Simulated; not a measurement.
# CdY, r2SCAN: a self-consistent calculation at fixed positions

Program: an electronic-structure code (development build), plane waves with its own PAW datasets. The cell is a known structure type with other elements put in, at an estimated volume. It was generated, and needn't be a real material.

## Input

Lengths are in Å, energies in eV and positions fractional. Keys for the starting density, mixing and convergence are left out.

```yaml
crystal:
  lattice:
    - [3.766966, 0.0, 0.0]
    - [0.0, 3.766966, 0.0]
    - [0.0, 0.0, 3.766966]
  atoms:
    - { symbol: Cd, position: [0.0, 0.0, 0.0] }
    - { symbol: "Y", position: [0.5, 0.5, 0.5] }
kpoints:
  mp_grid: { grid: [5, 5, 5], shift: [0.5, 0.5, 0.5] }
magnetization:
  spin_polarized: false
scf:
  occupations: { method: fermi_dirac }
  lower_state_search: "off"
hamiltonian:
  pseudopotentials: { kind: paw }
  xc: r2scan
basis:
  ecutwfc: 500
```

## Result

- Free energy: -12128.7474 eV per cell, -6064.3737 eV per atom (its zero depends on the PAW datasets)
- Energy extrapolated to zero smearing: -12128.7226 eV per cell
- Valence electrons: 31
- k-points at the start of the run: 10
- Spin: not polarised

Electrons near each atom are the smooth valence density's integral over a sphere (radii in Å: Cd 1.40, Y 1.40). The spheres may overlap, only waves up to 11 Å⁻¹ are summed, and the values aren't ionic charges.

| Atom | Electrons |
|---|---|
| Cd 1 | 18.83 |
| Y 2 | 8.74 |

Long-wave Fourier components of the smooth valence density, as its integral over the cell times exp(-iG·r), in electrons:

| h k l | d, Å | Re | Im |
|---|---|---|---|
| 0 0 1 | 3.767 | 8.91 | 0.00 |
| 0 1 0 | 3.767 | 8.91 | 0.00 |
| 1 0 0 | 3.767 | 8.91 | 0.00 |
| 0 1 1 | 2.664 | 16.8 | 0.00 |
| 0 1 -1 | 2.664 | 16.8 | 0.00 |
| 1 0 1 | 2.664 | 16.8 | 0.00 |
| 1 0 -1 | 2.664 | 16.8 | 0.00 |
| 1 1 0 | 2.664 | 16.8 | 0.00 |
| 1 -1 0 | 2.664 | 16.8 | 0.00 |
| 1 1 1 | 2.175 | 6.66 | 0.00 |
| 1 1 -1 | 2.175 | 6.66 | 0.00 |
| 1 -1 1 | 2.175 | 6.66 | 0.00 |
| 1 -1 -1 | 2.175 | 6.66 | 0.00 |
| 0 0 2 | 1.883 | 11.0 | 0.00 |

This state isn't known to be the ground state.
